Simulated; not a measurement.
# Nb2FSC, a composed functional: a self-consistent calculation at fixed positions

Program: an electronic-structure code (development build), plane waves with its own PAW datasets. The cell is a crystal's, with a point defect. It was generated, and needn't be a real material.

## Input

Lengths are in Å, energies in eV and positions fractional. Keys for the starting density, mixing and convergence are left out.

```yaml
crystal:
  lattice:
    - [1.518579, 2.604184, -0.051733]
    - [-1.592438, 2.646826, 0.088369]
    - [-0.338616, -1.695496, 7.819899]
  atoms:
    - { symbol: Nb, position: [0.366439, 0.378222, 0.125901] }
    - { symbol: Nb, position: [0.630888, 0.628897, 0.87826] }
    - { symbol: F, position: [0.228999, 0.244112, 0.69281] }
    - { symbol: S, position: [0.764715, 0.79077, 0.315053] }
    - { symbol: C, position: [0.002614, 0.997509, 0.003219] }
kpoints:
  mp_grid: { grid: [7, 7, 3], shift: [0.0, 0.0, 0.5] }
magnetization:
  spin_polarized: false
scf:
  occupations: { method: fermi_dirac, width: 0.1194 }
  lower_state_search: "off"
hamiltonian:
  pseudopotentials: { kind: paw }
  xc:
    exchange: { pbe: { weight: 1.0, kappa: 1.262, mu: 0.2152 } }
    correlation: lyp
basis:
  ecutwfc: 420
```

## Result

- Free energy: -11070.9017 eV per cell, -2214.1803 eV per atom (its zero depends on the PAW datasets)
- Energy extrapolated to zero smearing: -11070.8731 eV per cell
- Valence electrons: 43
- k-points at the start of the run: 74
- Spin: not polarised

Electrons near each atom are the smooth valence density's integral over a sphere (radii in Å: Nb 1.40, F 0.96, S 1.32, C 1.06). The spheres may overlap, only waves up to 11 Å⁻¹ are summed, and the values aren't ionic charges.

| Atom | Electrons |
|---|---|
| Nb 1 | 12.81 |
| Nb 2 | 12.27 |
| F 3 | 6.71 |
| S 4 | 5.80 |
| C 5 | 4.74 |

Long-wave Fourier components of the smooth valence density, as its integral over the cell times exp(-iG·r), in electrons:

| h k l | d, Å | Re | Im |
|---|---|---|---|
| 0 0 1 | 7.807 | 15.8 | 1.06 |
| 0 0 2 | 3.904 | -3.52 | -1.46 |
| 0 1 0 | 2.710 | -5.59 | -2.78 |
| 1 0 -1 | 2.614 | -4.33 | 0.44 |
| 1 1 -1 | 2.605 | -5.28 | 2.94 |
| 0 0 3 | 2.603 | 0.52 | -1.20 |
| 1 0 0 | 2.602 | -4.78 | -3.05 |
| 0 1 -1 | 2.584 | -4.74 | 1.33 |
| 1 1 0 | 2.568 | -5.27 | -0.09 |
| 0 1 1 | 2.537 | -3.03 | 1.19 |
| 1 1 -2 | 2.384 | -2.81 | -1.85 |
| 1 0 -2 | 2.373 | 12.9 | 2.96 |
| 1 0 1 | 2.344 | -2.58 | 1.50 |
| 1 1 1 | 2.302 | 11.5 | -3.05 |

This state isn't known to be the ground state.
